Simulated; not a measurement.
# O8Co6, PBE +U: a self-consistent calculation at fixed positions

Program: an electronic-structure code (development build), plane waves with its own PAW datasets. The cell is strained, with displaced atoms. It was generated, and needn't be a real material.

## Input

Lengths are in Å, energies in eV and positions fractional. Keys for the starting density, mixing and convergence are left out.

```yaml
crystal:
  lattice:
    - [0.213218, 3.92044, 4.016459]
    - [4.258435, 0.0313, 4.198377]
    - [4.162573, 4.006495, 0.127163]
  atoms:
    - { symbol: O, position: [0.851942, 0.890297, 0.848725] }
    - { symbol: O, position: [0.426811, 0.853157, 0.838913] }
    - { symbol: O, position: [0.861443, 0.869643, 0.409369] }
    - { symbol: O, position: [0.844311, 0.422575, 0.87537] }
    - { symbol: O, position: [0.363973, 0.408112, 0.393167] }
    - { symbol: O, position: [0.80834, 0.370091, 0.428965] }
    - { symbol: O, position: [0.388553, 0.419521, 0.802496] }
    - { symbol: O, position: [0.367104, 0.832153, 0.396757] }
    - { symbol: Co, position: [0.276012, 0.219399, 0.226731], spin: 3.0 }
    - { symbol: Co, position: [0.619802, 0.646321, 0.635951], spin: 3.0 }
    - { symbol: Co, position: [0.114903, 0.608134, 0.636784], spin: 3.0 }
    - { symbol: Co, position: [0.605242, 0.65984, 0.131674], spin: 3.0 }
    - { symbol: Co, position: [0.620568, 0.126358, 0.617328], spin: 3.0 }
    - { symbol: Co, position: [0.001959, 0.993401, 0.012968], spin: 3.0 }
kpoints:
  mp_grid: { grid: [4, 4, 4], shift: [0.0, 0.5, 0.5] }
magnetization:
  spin_polarized: true
scf:
  occupations: { method: fermi_dirac }
hamiltonian:
  pseudopotentials: { kind: paw }
  xc: pbe
  hubbard:
    sites: [{ species: Co, l: d, u_eff: 1.57 }]
    projectors: all-electron-ortho-atomic
basis:
  ecutwfc: 420
```

## Result

- Free energy: -35283.5164 eV per cell, -2520.2512 eV per atom (its zero depends on the PAW datasets)
- Energy extrapolated to zero smearing: -35283.5121 eV per cell
- Valence electrons: 150
- k-points at the start of the run: 32
- Spin: collinear
- Total spin moment of the cell: about 6.0 μB

Electrons near each atom are the smooth valence density's integral over a sphere (radii in Å: O 0.95, Co 1.39). The spheres may overlap, only waves up to 11 Å⁻¹ are summed, and the values aren't ionic charges. The spin moments are the program's own, from other spheres that don't overlap.

| Atom | Electrons | Spin moment, μB |
|---|---|---|
| O 1 | 5.72 | 0.05 |
| O 2 | 5.87 | 0.05 |
| O 3 | 5.81 | 0.06 |
| O 4 | 5.74 | 0.05 |
| O 5 | 5.71 | 0.04 |
| O 6 | 5.71 | 0.06 |
| O 7 | 5.78 | 0.06 |
| O 8 | 5.80 | 0.06 |
| Co 9 | 16.61 | 2.25 |
| Co 10 | 18.43 | 0.08 |
| Co 11 | 18.42 | 0.07 |
| Co 12 | 17.71 | 0.07 |
| Co 13 | 18.24 | 0.07 |
| Co 14 | 16.96 | 2.22 |

Long-wave Fourier components of the smooth valence density, as its integral over the cell times exp(-iG·r), in electrons:

| h k l | d, Å | Re | Im |
|---|---|---|---|
| 1 1 1 | 4.790 | -10.5 | -13.0 |
| 0 1 0 | 4.742 | -4.43 | 13.4 |
| 0 0 1 | 4.602 | -9.71 | 11.5 |
| 1 0 0 | 4.470 | -13.9 | 8.72 |
| 0 1 1 | 4.094 | 1.59 | -5.78 |
| 1 1 0 | 4.035 | -1.40 | 0.39 |
| 1 0 1 | 3.946 | -1.27 | -0.96 |
| 1 2 1 | 2.990 | 24.6 | 7.07 |
| 1 1 2 | 2.885 | 25.2 | 7.93 |
| 0 1 -1 | 2.843 | 25.4 | 7.31 |
| 2 1 1 | 2.800 | 25.1 | -0.24 |
| 1 -1 0 | 2.800 | 23.3 | 3.76 |
| 1 0 -1 | 2.770 | 25.8 | -2.96 |
| 1 2 2 | 2.528 | 22.5 | -29.7 |

A later search on this cell and these settings reached a state 3.0 meV per atom lower, so the state above isn't the ground state.
